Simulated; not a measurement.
# Be6Ga2, r2SCAN with spin-orbit coupling: a self-consistent calculation at fixed positions

Program: an electronic-structure code (development build), plane waves with its own PAW datasets. The cell is a known structure type with other elements put in, at an estimated volume. It was generated, and needn't be a real material.

## Input

Lengths are in Å, energies in eV and positions fractional. Keys for the starting density, mixing and convergence are left out.

```yaml
crystal:
  lattice:
    - [4.405364, 0.0, 0.0]
    - [0.0, 4.405364, 0.0]
    - [0.0, 0.0, 4.405364]
  atoms:
    - { symbol: Be, position: [0.25, 0.0, 0.5] }
    - { symbol: Be, position: [0.5, 0.75, 0.0] }
    - { symbol: Be, position: [0.75, 0.0, 0.5] }
    - { symbol: Be, position: [0.5, 0.25, 0.0] }
    - { symbol: Be, position: [0.0, 0.5, 0.75] }
    - { symbol: Be, position: [0.0, 0.5, 0.25] }
    - { symbol: Ga, position: [0.0, 0.0, 0.0] }
    - { symbol: Ga, position: [0.5, 0.5, 0.5] }
kpoints:
  mp_grid: { grid: [4, 4, 4], shift: [0.5, 0.5, 0.5] }
magnetization:
  noncollinear: true
  spin_orbit: true
scf:
  occupations: { method: gaussian, width: 0.1248 }
hamiltonian:
  pseudopotentials: { kind: paw_fr }
  xc: r2scan
basis:
  ecutwfc: 500
```

## Result

- Free energy: -8133.2068 eV per cell, -1016.6509 eV per atom (its zero depends on the PAW datasets)
- Energy extrapolated to zero smearing: -8133.1950 eV per cell
- Valence electrons: 38
- k-points at the start of the run: 4
- Spin: spinor wavefunctions, with every site's spin moment under 0.01 μB

Electrons near each atom are the smooth valence density's integral over a sphere (radii in Å: Be 1.31, Ga 1.40). The spheres may overlap, only waves up to 11 Å⁻¹ are summed, and the values aren't ionic charges.

| Atom | Electrons |
|---|---|
| Be 1 | 1.97 |
| Be 2 | 1.97 |
| Be 3 | 1.97 |
| Be 4 | 1.97 |
| Be 5 | 1.97 |
| Be 6 | 1.97 |
| Ga 7 | 12.48 |
| Ga 8 | 12.48 |

Long-wave Fourier components of the smooth valence density, as its integral over the cell times exp(-iG·r), in electrons:

| h k l | d, Å | Re | Im |
|---|---|---|---|
| 0 1 1 | 3.115 | 17.4 | 0.00 |
| 0 1 -1 | 3.115 | 17.4 | 0.00 |
| 1 0 1 | 3.115 | 17.4 | 0.00 |
| 1 0 -1 | 3.115 | 17.4 | 0.00 |
| 1 1 0 | 3.115 | 17.4 | 0.00 |
| 1 -1 0 | 3.115 | 17.4 | 0.00 |
| 0 0 2 | 2.203 | 15.3 | 0.00 |
| 0 2 0 | 2.203 | 15.3 | 0.00 |
| 2 0 0 | 2.203 | 15.3 | 0.00 |
| 1 2 1 | 1.798 | 12.5 | 0.00 |
| 1 2 -1 | 1.798 | 12.5 | 0.00 |
| 1 -2 1 | 1.798 | 12.5 | 0.00 |
| 1 -2 -1 | 1.798 | 12.5 | 0.00 |
| 2 1 1 | 1.798 | 12.5 | 0.00 |

This state isn't known to be the ground state.
